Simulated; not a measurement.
# Y2Si2O6, LDA: a self-consistent calculation at fixed positions

Program: an electronic-structure code (development build), plane waves with its own PAW datasets. The cell is a crystal's, with a point defect. It was generated, and needn't be a real material.

## Input

Lengths are in Å, energies in eV and positions fractional. Keys for the starting density, mixing and convergence are left out.

```yaml
crystal:
  lattice:
    - [3.317375, 4.407814, 0.017312]
    - [3.375878, -4.452654, -0.000112]
    - [0.922643, -0.015241, -4.527409]
  atoms:
    - { symbol: "Y", position: [0.306345, 0.672539, 0.000902] }
    - { symbol: "Y", position: [0.665677, 0.31769, 0.998645] }
    - { symbol: Si, position: [0.210585, 0.254838, 0.557427] }
    - { symbol: Si, position: [0.768833, 0.779752, 0.407568] }
    - { symbol: O, position: [0.982564, 0.9931, 0.502068] }
    - { symbol: O, position: [0.370222, 0.374407, 0.290796] }
    - { symbol: O, position: [0.626218, 0.620731, 0.71005] }
    - { symbol: O, position: [0.397337, 0.085892, 0.769498] }
    - { symbol: O, position: [0.59333, 0.93673, 0.22968] }
    - { symbol: O, position: [0.088117, 0.408065, 0.804342] }
kpoints:
  mp_grid: { grid: [4, 4, 4], shift: [0.5, 0.5, 0.5] }
magnetization:
  spin_polarized: false
scf:
  occupations: { method: fermi_dirac }
  lower_state_search: "off"
hamiltonian:
  pseudopotentials: { kind: paw }
  xc: lda
basis:
  ecutwfc: 420
```

## Result

- Free energy: -12052.0666 eV per cell, -1205.2067 eV per atom (its zero depends on the PAW datasets)
- Energy extrapolated to zero smearing: -12052.0666 eV per cell
- Valence electrons: 66
- k-points at the start of the run: 32
- Spin: not polarised

Electrons near each atom are the smooth valence density's integral over a sphere (radii in Å: Y 1.40, Si 1.40, O 0.95). The spheres may overlap, only waves up to 11 Å⁻¹ are summed, and the values aren't ionic charges.

| Atom | Electrons |
|---|---|
| Y 1 | 9.24 |
| Y 2 | 9.27 |
| Si 3 | 7.14 |
| Si 4 | 6.56 |
| O 5 | 5.92 |
| O 6 | 6.10 |
| O 7 | 5.95 |
| O 8 | 5.71 |
| O 9 | 5.80 |
| O 10 | 5.85 |

Long-wave Fourier components of the smooth valence density, as its integral over the cell times exp(-iG·r), in electrons:

| h k l | d, Å | Re | Im |
|---|---|---|---|
| 0 1 0 | 5.304 | -3.93 | -3.69 |
| 1 0 0 | 5.242 | -12.6 | -3.01 |
| 0 0 1 | 4.530 | 6.48 | 4.60 |
| 1 -1 0 | 4.430 | 3.57 | 4.53 |
| 0 1 1 | 3.758 | -7.58 | -5.66 |
| 1 0 1 | 3.725 | -6.23 | 2.26 |
| 1 1 0 | 3.281 | -0.62 | 2.52 |
| 0 1 -1 | 3.199 | -9.84 | 2.97 |
| 1 0 -1 | 3.191 | -9.98 | -5.46 |
| 1 -1 -1 | 3.174 | -21.3 | 1.69 |
| 1 -1 1 | 3.161 | -12.7 | -0.88 |
| 1 1 1 | 2.947 | 15.0 | -3.14 |
| 1 -2 0 | 2.705 | 6.20 | -3.65 |
| 2 -1 0 | 2.681 | 7.34 | 5.97 |

This state isn't known to be the ground state.
